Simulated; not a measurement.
# Mg2Ce2, PBE: a self-consistent calculation at fixed positions

Program: an electronic-structure code (development build), plane waves with its own PAW datasets. The cell matches entry 9008818 of the Crystallography Open Database, at 1.045 times its volume per atom.

## Input

Lengths are in Å, energies in eV and positions fractional. Keys for the starting density, mixing and convergence are left out.

```yaml
crystal:
  lattice:
    - [3.95519203, 3.95519203, 0.0]
    - [3.95519203, -3.95519203, 0.0]
    - [0.0, 0.0, 3.95519203]
  atoms:
    - { symbol: Mg, position: [0.0, 0.0, 0.0] }
    - { symbol: Mg, position: [0.5, 0.5, 0.0] }
    - { symbol: Ce, position: [0.0, 0.5, 0.5], spin: 1.0 }
    - { symbol: Ce, position: [0.5, 0.0, 0.5], spin: -1.0 }
kpoints:
  mp_grid: { grid: [3, 3, 5], shift: [0.5, 0.5, 0.5] }
magnetization:
  spin_polarized: true
scf:
  occupations: { method: fermi_dirac, width: 0.1432 }
hamiltonian:
  pseudopotentials: { kind: paw }
  xc: pbe
basis:
  ecutwfc: 420
```

## Result

- Free energy: -16998.8989 eV per cell, -4249.7247 eV per atom (its zero depends on the PAW datasets)
- Energy extrapolated to zero smearing: -16998.4214 eV per cell
- Valence electrons: 44
- k-points at the start of the run: 9
- Spin: collinear
- Total spin moment of the cell: about 0.0 μB

Electrons near each atom are the smooth valence density's integral over a sphere (radii in Å: Mg 1.40, Ce 1.40). The spheres may overlap, only waves up to 11 Å⁻¹ are summed, and the values aren't ionic charges. The spin moments are the program's own, from other spheres that don't overlap.

| Atom | Electrons | Spin moment, μB |
|---|---|---|
| Mg 1 | 8.90 | 0.00 |
| Mg 2 | 8.90 | 0.00 |
| Ce 3 | 9.29 | 0.95 |
| Ce 4 | 9.29 | -0.95 |

Long-wave Fourier components of the smooth valence density, as its integral over the cell times exp(-iG·r), in electrons:

| h k l | d, Å | Re | Im |
|---|---|---|---|
| 0 0 1 | 3.955 | 2.70 | 0.00 |
| 1 1 0 | 3.955 | 2.69 | 0.00 |
| 1 -1 0 | 3.955 | 2.69 | 0.00 |
| 0 2 0 | 2.797 | 21.7 | 0.00 |
| 1 1 1 | 2.797 | 21.7 | 0.00 |
| 1 1 -1 | 2.797 | 21.7 | 0.00 |
| 1 -1 1 | 2.797 | 21.7 | 0.00 |
| 1 -1 -1 | 2.797 | 21.7 | 0.00 |
| 2 0 0 | 2.797 | 21.7 | 0.00 |
| 0 2 1 | 2.284 | 7.15 | 0.00 |
| 0 2 -1 | 2.284 | 7.15 | 0.00 |
| 2 0 1 | 2.284 | 7.15 | 0.00 |
| 2 0 -1 | 2.284 | 7.15 | 0.00 |
| 0 0 2 | 1.978 | 14.6 | 0.00 |

This state isn't known to be the ground state. An open f shell has many self-consistent states, and a run often ends in a higher one.
